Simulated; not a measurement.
# Se4CrNb, a composed functional: a self-consistent calculation at fixed positions

Program: an electronic-structure code (development build), plane waves with its own PAW datasets. The cell is a crystal's, with a point defect. It was generated, and needn't be a real material.

## Input

Lengths are in Å, energies in eV and positions fractional. Keys for the starting density, mixing and convergence are left out.

```yaml
crystal:
  lattice:
    - [0.012135, 3.462839, 0.013726]
    - [4.000789, -1.695898, 5.522535]
    - [3.025515, -0.011067, -5.500309]
  atoms:
    - { symbol: Se, position: [0.632566, 0.259991, 0.971168] }
    - { symbol: Se, position: [0.374622, 0.728761, 0.023185] }
    - { symbol: Cr, position: [0.003812, 0.000885, 0.007398] }
    - { symbol: Se, position: [0.891413, 0.786513, 0.546905] }
    - { symbol: Se, position: [0.098715, 0.199109, 0.440049] }
    - { symbol: Nb, position: [0.729907, 0.484259, 0.674189] }
kpoints:
  mp_grid: { grid: [5, 3, 3], shift: [0.0, 0.5, 0.0] }
magnetization:
  spin_polarized: false
scf:
  occupations: { method: fermi_dirac }
  lower_state_search: "off"
hamiltonian:
  pseudopotentials: { kind: paw }
  xc: { exchange: r2scan, correlation: pbe }
total_charge: -1
basis:
  ecutwfc: 500
```

## Result

- Free energy: -29848.2440 eV per cell, -4974.7073 eV per atom (its zero depends on the PAW datasets)
- Energy extrapolated to zero smearing: -29848.1397 eV per cell
- Valence electrons: 92
- k-points at the start of the run: 23
- Spin: not polarised

Electrons near each atom are the smooth valence density's integral over a sphere (radii in Å: Se 1.40, Cr 1.40, Nb 1.40). The spheres may overlap, only waves up to 11 Å⁻¹ are summed, and the values aren't ionic charges.

| Atom | Electrons |
|---|---|
| Se 1 | 15.11 |
| Se 2 | 15.22 |
| Cr 3 | 13.37 |
| Se 4 | 15.10 |
| Se 5 | 15.31 |
| Nb 6 | 11.30 |

Long-wave Fourier components of the smooth valence density, as its integral over the cell times exp(-iG·r), in electrons:

| h k l | d, Å | Re | Im |
|---|---|---|---|
| 0 1 0 | 6.176 | 6.72 | -0.88 |
| 0 0 1 | 5.677 | 8.61 | 8.15 |
| 0 1 -1 | 5.513 | 10.5 | 9.85 |
| 0 1 1 | 3.501 | 2.39 | -8.08 |
| 0 2 -1 | 3.386 | 8.88 | -6.91 |
| 1 0 0 | 3.343 | 11.5 | 8.07 |
| 1 -1 0 | 3.326 | 13.5 | -6.96 |
| 0 1 -2 | 3.137 | -3.72 | -4.24 |
| 0 2 0 | 3.088 | -24.4 | -2.08 |
| 1 0 -1 | 3.037 | -8.62 | -1.46 |
| 1 -1 1 | 3.026 | -8.28 | 2.78 |
| 0 0 2 | 2.839 | 41.5 | -4.00 |
| 0 2 -2 | 2.756 | -33.9 | 4.11 |
| 1 0 1 | 2.746 | -32.0 | -5.36 |

This state isn't known to be the ground state.
